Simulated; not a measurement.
# Ni4MoFe, LDA with spin-orbit coupling: a self-consistent calculation at fixed positions

Program: an electronic-structure code (development build), plane waves with its own PAW datasets. The cell is a known structure type with other elements put in, at an estimated volume. It was generated, and needn't be a real material.

## Input

Lengths are in Å, energies in eV and positions fractional. Keys for the starting density, mixing and convergence are left out.

```yaml
crystal:
  lattice:
    - [0.0, 3.195469, 3.195469]
    - [3.195469, 0.0, 3.195469]
    - [3.195469, 3.195469, 0.0]
  atoms:
    - { symbol: Ni, position: [0.62567, 0.62567, 0.62567] }
    - { symbol: Ni, position: [0.12299, 0.62567, 0.62567] }
    - { symbol: Ni, position: [0.62567, 0.62567, 0.12299] }
    - { symbol: Ni, position: [0.62567, 0.12299, 0.62567] }
    - { symbol: Mo, position: [0.25, 0.25, 0.25] }
    - { symbol: Fe, position: [0.0, 0.0, 0.0] }
kpoints:
  mp_grid: { grid: [5, 5, 5], shift: [0.0, 0.0, 0.0] }
magnetization:
  noncollinear: true
  spin_orbit: true
scf:
  occupations: { method: methfessel_paxton, width: 0.0717 }
hamiltonian:
  pseudopotentials: { kind: paw_fr }
  xc: lda
basis:
  ecutwfc: 420
```

## Result

- Free energy: -32358.4166 eV per cell, -5393.0694 eV per atom (its zero depends on the PAW datasets)
- Energy extrapolated to zero smearing: -32358.4146 eV per cell
- Valence electrons: 102
- k-points at the start of the run: 10
- Spin: spinor wavefunctions, with every site's spin moment under 0.01 μB

Electrons near each atom are the smooth valence density's integral over a sphere (radii in Å: Ni 1.38, Mo 1.40, Fe 1.40). The spheres may overlap, only waves up to 11 Å⁻¹ are summed, and the values aren't ionic charges.

| Atom | Electrons |
|---|---|
| Ni 1 | 18.47 |
| Ni 2 | 18.47 |
| Ni 3 | 18.47 |
| Ni 4 | 18.47 |
| Mo 5 | 12.78 |
| Fe 6 | 15.93 |

Long-wave Fourier components of the smooth valence density, as its integral over the cell times exp(-iG·r), in electrons:

| h k l | d, Å | Re | Im |
|---|---|---|---|
| 0 0 1 | 3.690 | -8.00 | 12.0 |
| 0 1 0 | 3.690 | -8.00 | 12.0 |
| 1 0 0 | 3.690 | -8.00 | 12.0 |
| 1 1 1 | 3.690 | -8.00 | -12.0 |
| 0 1 1 | 3.196 | 3.23 | 0.00 |
| 1 0 1 | 3.196 | 3.23 | 0.00 |
| 1 1 0 | 3.196 | 3.23 | 0.00 |
| 0 1 -1 | 2.260 | 14.6 | 0.00 |
| 1 0 -1 | 2.260 | 14.6 | 0.00 |
| 1 1 2 | 2.260 | 14.6 | 0.00 |
| 1 2 1 | 2.260 | 14.6 | 0.00 |
| 1 -1 0 | 2.260 | 14.6 | 0.00 |
| 2 1 1 | 2.260 | 14.6 | 0.00 |
| 0 1 2 | 1.927 | 22.4 | 18.2 |

A later search on this cell and these settings reached a state 52 meV per atom lower, so the state above isn't the ground state.
